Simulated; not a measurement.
# Er2Mg4, PBE: a self-consistent calculation at fixed positions

Program: an electronic-structure code (development build), plane waves with its own PAW datasets. The cell is a known structure type with other elements put in, then strained and with its atoms displaced. It was generated, and needn't be a real material.

## Input

Lengths are in Å, energies in eV and positions fractional. Keys for the starting density, mixing and convergence are left out.

```yaml
crystal:
  lattice:
    - [0.065117, 4.258159, 4.368192]
    - [4.386982, 0.039214, 4.394096]
    - [4.425862, 4.322943, 0.000333]
  atoms:
    - { symbol: Er, position: [0.008558, 0.014325, 0.980468] }
    - { symbol: Er, position: [0.269606, 0.261384, 0.231981] }
    - { symbol: Mg, position: [0.631888, 0.627198, 0.606602] }
    - { symbol: Mg, position: [0.125748, 0.626958, 0.627996] }
    - { symbol: Mg, position: [0.624902, 0.625965, 0.126892] }
    - { symbol: Mg, position: [0.626319, 0.112235, 0.622707] }
kpoints:
  mp_grid: { grid: [4, 4, 4], shift: [0.0, 0.0, 0.5] }
magnetization:
  spin_polarized: false
scf:
  occupations: { method: fermi_dirac }
  lower_state_search: "off"
hamiltonian:
  pseudopotentials: { kind: paw }
  xc: pbe
basis:
  ecutwfc: 420
```

## Result

- Free energy: -31868.2405 eV per cell, -5311.3734 eV per atom (its zero depends on the PAW datasets)
- Energy extrapolated to zero smearing: -31867.6448 eV per cell
- Valence electrons: 84
- k-points at the start of the run: 32
- Spin: not polarised

Electrons near each atom are the smooth valence density's integral over a sphere (radii in Å: Er 1.40, Mg 1.40). The spheres may overlap, only waves up to 11 Å⁻¹ are summed, and the values aren't ionic charges.

| Atom | Electrons |
|---|---|
| Er 1 | 19.92 |
| Er 2 | 19.92 |
| Mg 3 | 8.91 |
| Mg 4 | 8.92 |
| Mg 5 | 8.92 |
| Mg 6 | 8.91 |

Long-wave Fourier components of the smooth valence density, as its integral over the cell times exp(-iG·r), in electrons:

| h k l | d, Å | Re | Im |
|---|---|---|---|
| 0 0 1 | 5.053 | 7.59 | -4.74 |
| 1 1 1 | 5.053 | 7.69 | 6.04 |
| 0 1 0 | 4.992 | 5.56 | -7.20 |
| 1 0 0 | 4.952 | 4.26 | -6.85 |
| 1 1 0 | 4.381 | -0.82 | 0.88 |
| 0 1 1 | 4.373 | -0.04 | -0.15 |
| 1 0 1 | 4.270 | 0.89 | 1.40 |
| 1 2 1 | 3.104 | 29.5 | -5.94 |
| 1 1 2 | 3.092 | 29.6 | 1.27 |
| 1 0 -1 | 3.086 | 28.8 | -7.54 |
| 0 1 -1 | 3.067 | 28.8 | -7.20 |
| 2 1 1 | 3.049 | 29.0 | -3.46 |
| 1 -1 0 | 3.019 | 29.2 | 0.19 |
| 1 2 2 | 2.652 | 23.9 | -20.8 |

This state isn't known to be the ground state.
